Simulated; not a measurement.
# Se18Cr9K9, a composed functional: a self-consistent calculation at fixed positions

Program: an electronic-structure code (development build), plane waves with its own PAW datasets. The cell is a slab in vacuum. It was generated, and needn't be a real material.

## Input

Lengths are in Å, energies in eV and positions fractional. Keys for the starting density, mixing and convergence are left out.

```yaml
crystal:
  lattice:
    - [3.820978, 0.0, 0.0]
    - [2.164753, -7.513954, 0.0]
    - [0.0, 0.0, 45.38306453]
  atoms:
    - { symbol: Se, position: [0.581411, 0.152203, 0.19686039] }
    - { symbol: Se, position: [0.113461, 0.131738, 0.27094287] }
    - { symbol: Se, position: [0.743792, 0.03874, 0.33725757] }
    - { symbol: Se, position: [0.211315, 0.02817, 0.418995] }
    - { symbol: Se, position: [0.755169, 0.939911, 0.48396639] }
    - { symbol: Se, position: [0.250299, 0.825076, 0.55246135] }
    - { symbol: Se, position: [0.764935, 0.822856, 0.61812538] }
    - { symbol: Se, position: [0.353327, 0.739002, 0.70057033] }
    - { symbol: Se, position: [0.931792, 0.632651, 0.76337982] }
    - { symbol: Se, position: [0.869549, 0.795782, 0.2324713] }
    - { symbol: Se, position: [0.352098, 0.740647, 0.30341238] }
    - { symbol: Se, position: [0.936363, 0.66102, 0.37455636] }
    - { symbol: Se, position: [0.516133, 0.565368, 0.43758012] }
    - { symbol: Se, position: [0.926491, 0.578596, 0.51383149] }
    - { symbol: Se, position: [0.50675, 0.481128, 0.59326623] }
    - { symbol: Se, position: [0.101856, 0.381916, 0.66828447] }
    - { symbol: Se, position: [0.544402, 0.333834, 0.73685727] }
    - { symbol: Se, position: [0.176667, 0.270314, 0.81270547] }
    - { symbol: Cr, position: [0.255584, 0.930674, 0.21235834] }
    - { symbol: Cr, position: [0.765924, 0.939607, 0.28948426] }
    - { symbol: Cr, position: [0.406536, 0.828882, 0.36299128] }
    - { symbol: Cr, position: [0.806707, 0.76037, 0.43185792] }
    - { symbol: Cr, position: [0.333036, 0.732142, 0.497933] }
    - { symbol: Cr, position: [0.023383, 0.635011, 0.57249822] }
    - { symbol: Cr, position: [0.385676, 0.617248, 0.63831618] }
    - { symbol: Cr, position: [0.980542, 0.514615, 0.7143183] }
    - { symbol: Cr, position: [0.540851, 0.49598, 0.78891589] }
    - { symbol: K, position: [0.047049, 0.483177, 0.18729454] }
    - { symbol: K, position: [0.514424, 0.428353, 0.24920499] }
    - { symbol: K, position: [0.945248, 0.366269, 0.3210145] }
    - { symbol: K, position: [0.514318, 0.312921, 0.39714868] }
    - { symbol: K, position: [0.089552, 0.228132, 0.47250538] }
    - { symbol: K, position: [0.602043, 0.219834, 0.5382455] }
    - { symbol: K, position: [0.136999, 0.090256, 0.60527821] }
    - { symbol: K, position: [0.700158, 0.071714, 0.67818616] }
    - { symbol: K, position: [0.197314, 0.014381, 0.76258136] }
kpoints:
  mp_grid: { grid: [5, 3, 1], shift: [0.5, 0.5, 0.0] }
magnetization:
  spin_polarized: false
scf:
  occupations: { method: fermi_dirac, width: 0.0321 }
  lower_state_search: "off"
hamiltonian:
  pseudopotentials: { kind: paw }
  xc: { exchange: { rpbe: 0.28, b88: 0.72 }, correlation: pbe }
efield:
  axis: 3
  dipole_correction: true
basis:
  ecutwfc: 420
```

## Result

- Free energy: -142956.5591 eV per cell, -3971.0155 eV per atom (its zero depends on the PAW datasets)
- Energy extrapolated to zero smearing: -142956.4330 eV per cell
- Valence electrons: 495
- k-points at the start of the run: 8
- Spin: not polarised

Electrons near each atom are the smooth valence density's integral over a sphere (radii in Å: Se 1.40, Cr 1.40, K 1.40). The spheres may overlap, only waves up to 11 Å⁻¹ are summed, and the values aren't ionic charges.

| Atom | Electrons |
|---|---|
| Se 1 | 15.04 |
| Se 2 | 15.08 |
| Se 3 | 15.14 |
| Se 4 | 14.99 |
| Se 5 | 15.14 |
| Se 6 | 15.27 |
| Se 7 | 15.12 |
| Se 8 | 14.97 |
| Se 9 | 15.18 |
| Se 10 | 15.23 |
| Se 11 | 15.07 |
| Se 12 | 15.27 |
| Se 13 | 15.25 |
| Se 14 | 15.23 |
| Se 15 | 15.42 |
| Se 16 | 15.08 |
| Se 17 | 15.04 |
| Se 18 | 14.82 |
| Cr 19 | 13.29 |
| Cr 20 | 13.44 |
| Cr 21 | 13.32 |
| Cr 22 | 13.30 |
| Cr 23 | 13.45 |
| Cr 24 | 13.86 |
| Cr 25 | 13.12 |
| Cr 26 | 13.44 |
| Cr 27 | 13.04 |
| K 28 | 7.89 |
| K 29 | 7.89 |
| K 30 | 7.90 |
| K 31 | 7.96 |
| K 32 | 7.95 |
| K 33 | 7.85 |
| K 34 | 7.94 |
| K 35 | 7.89 |
| K 36 | 7.84 |

Long-wave Fourier components of the smooth valence density, as its integral over the cell times exp(-iG·r), in electrons:

| h k l | d, Å | Re | Im |
|---|---|---|---|
| 0 0 1 | 45.383 | -220 | -7.80 |
| 0 0 2 | 22.692 | -92.2 | -1.26 |
| 0 0 3 | 15.128 | 10.6 | 2.04 |
| 0 0 4 | 11.346 | 60.1 | 5.69 |
| 0 0 5 | 9.077 | 33.0 | 0.85 |
| 0 0 6 | 7.564 | -21.3 | -0.91 |
| 0 1 0 | 7.514 | -15.9 | 69.2 |
| 0 1 1 | 7.413 | 22.6 | -161 |
| 0 1 -1 | 7.413 | -9.02 | 17.4 |
| 0 1 2 | 7.133 | 4.26 | 65.1 |
| 0 1 -2 | 7.133 | -2.67 | 5.33 |
| 0 1 3 | 6.729 | -9.19 | 50.7 |
| 0 1 -3 | 6.729 | 15.4 | -21.0 |
| 0 0 7 | 6.483 | -22.3 | -16.4 |

This state isn't known to be the ground state.
